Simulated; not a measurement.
# F3La, PBE: a self-consistent calculation at fixed positions

Program: an electronic-structure code (development build), plane waves with its own PAW datasets. The cell matches entry 1532322 of the Crystallography Open Database, at 0.976 times its volume per atom.

## Input

Lengths are in Å, energies in eV and positions fractional. Keys for the starting density, mixing and convergence are left out.

```yaml
crystal:
  lattice:
    - [0.0, 3.738486, 0.0]
    - [3.738486, 0.0, 0.0]
    - [1.869243, 1.869243, -3.261381]
  atoms:
    - { symbol: F, position: [0.25, 0.75, 0.5] }
    - { symbol: F, position: [0.75, 0.25, 0.5] }
    - { symbol: La, position: [0.0, 0.0, 0.0] }
    - { symbol: F, position: [0.5, 0.5, 0.0] }
kpoints:
  mp_grid: { grid: [6, 6, 6], shift: [0.0, 0.0, 0.0] }
magnetization:
  spin_polarized: false
scf:
  occupations: { method: gaussian, width: 0.1284 }
  lower_state_search: "off"
hamiltonian:
  pseudopotentials: { kind: paw }
  xc: pbe
basis:
  ecutwfc: 420
```

## Result

- Free energy: -8682.5288 eV per cell, -2170.6322 eV per atom (its zero depends on the PAW datasets)
- Energy extrapolated to zero smearing: -8682.5288 eV per cell
- Valence electrons: 32
- k-points at the start of the run: 30
- Spin: not polarised

Electrons near each atom are the smooth valence density's integral over a sphere (radii in Å: F 0.96, La 1.40). The spheres may overlap, only waves up to 11 Å⁻¹ are summed, and the values aren't ionic charges.

| Atom | Electrons |
|---|---|
| F 1 | 6.77 |
| F 2 | 6.77 |
| La 3 | 8.14 |
| F 4 | 6.74 |

Long-wave Fourier components of the smooth valence density, as its integral over the cell times exp(-iG·r), in electrons:

| h k l | d, Å | Re | Im |
|---|---|---|---|
| 0 0 1 | 3.261 | -1.15 | 0.00 |
| 0 1 0 | 3.244 | -1.21 | 0.00 |
| 0 1 1 | 3.244 | -1.21 | 0.00 |
| 1 0 0 | 3.244 | -1.21 | 0.00 |
| 1 0 1 | 3.244 | -1.21 | 0.00 |
| 1 1 1 | 2.643 | -1.89 | 0.00 |
| 1 -1 0 | 2.643 | -1.89 | 0.00 |
| 1 1 0 | 2.054 | 14.0 | 0.00 |
| 1 1 2 | 2.054 | 14.0 | 0.00 |
| 1 -1 1 | 2.054 | 14.0 | 0.00 |
| 1 -1 -1 | 2.054 | 14.0 | 0.00 |
| 0 1 2 | 1.879 | -2.60 | 0.00 |
| 0 1 -1 | 1.879 | -2.60 | 0.00 |
| 1 0 2 | 1.879 | -2.60 | 0.00 |

This state isn't known to be the ground state.
